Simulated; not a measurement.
# ScHg2, PBE: a self-consistent calculation at fixed positions

Program: an electronic-structure code (development build), plane waves with its own PAW datasets. The cell is a known structure type with other elements put in, then strained and with its atoms displaced. It was generated, and needn't be a real material.

## Input

Lengths are in Å, energies in eV and positions fractional. Keys for the starting density, mixing and convergence are left out.

```yaml
crystal:
  lattice:
    - [0.009916, 3.021943, 3.018062]
    - [3.027101, 0.000104, 3.027874]
    - [3.022924, 3.027578, 0.004281]
  atoms:
    - { symbol: Sc, position: [0.988294, 0.908332, 0.073463] }
    - { symbol: Hg, position: [0.232533, 0.254965, 0.232506] }
    - { symbol: Hg, position: [0.776175, 0.765776, 0.731044] }
kpoints:
  mp_grid: { grid: [5, 5, 5], shift: [0.5, 0.0, 0.0] }
magnetization:
  spin_polarized: false
scf:
  occupations: { method: gaussian, width: 0.1639 }
  lower_state_search: "off"
hamiltonian:
  pseudopotentials: { kind: paw }
  xc: pbe
basis:
  ecutwfc: 420
```

## Result

- Free energy: -29759.4535 eV per cell, -9919.8178 eV per atom (its zero depends on the PAW datasets)
- Energy extrapolated to zero smearing: -29759.4369 eV per cell
- Valence electrons: 51
- k-points at the start of the run: 63
- Spin: not polarised

Electrons near each atom are the smooth valence density's integral over a sphere (radii in Å: Sc 1.40, Hg 1.40). The spheres may overlap, only waves up to 11 Å⁻¹ are summed, and the values aren't ionic charges.

| Atom | Electrons |
|---|---|
| Sc 1 | 10.50 |
| Hg 2 | 19.02 |
| Hg 3 | 19.03 |

Long-wave Fourier components of the smooth valence density, as its integral over the cell times exp(-iG·r), in electrons:

| h k l | d, Å | Re | Im |
|---|---|---|---|
| 1 1 1 | 3.495 | 2.40 | 1.24 |
| 0 1 0 | 3.495 | 6.92 | 3.87 |
| 0 0 1 | 3.488 | 6.25 | -3.22 |
| 1 0 0 | 3.480 | 10.9 | 0.42 |
| 1 0 1 | 3.025 | -18.8 | -4.65 |
| 1 1 0 | 3.021 | -19.5 | 6.25 |
| 0 1 1 | 3.020 | -18.6 | -0.49 |
| 1 2 1 | 2.141 | 20.0 | 2.36 |
| 0 1 -1 | 2.139 | 19.1 | 0.81 |
| 1 1 2 | 2.139 | 21.0 | 1.09 |
| 2 1 1 | 2.135 | 20.6 | 1.07 |
| 1 -1 0 | 2.135 | 20.9 | -1.52 |
| 1 0 -1 | 2.131 | 20.5 | -0.09 |
| 1 2 0 | 1.825 | -1.48 | 3.81 |

This state isn't known to be the ground state.
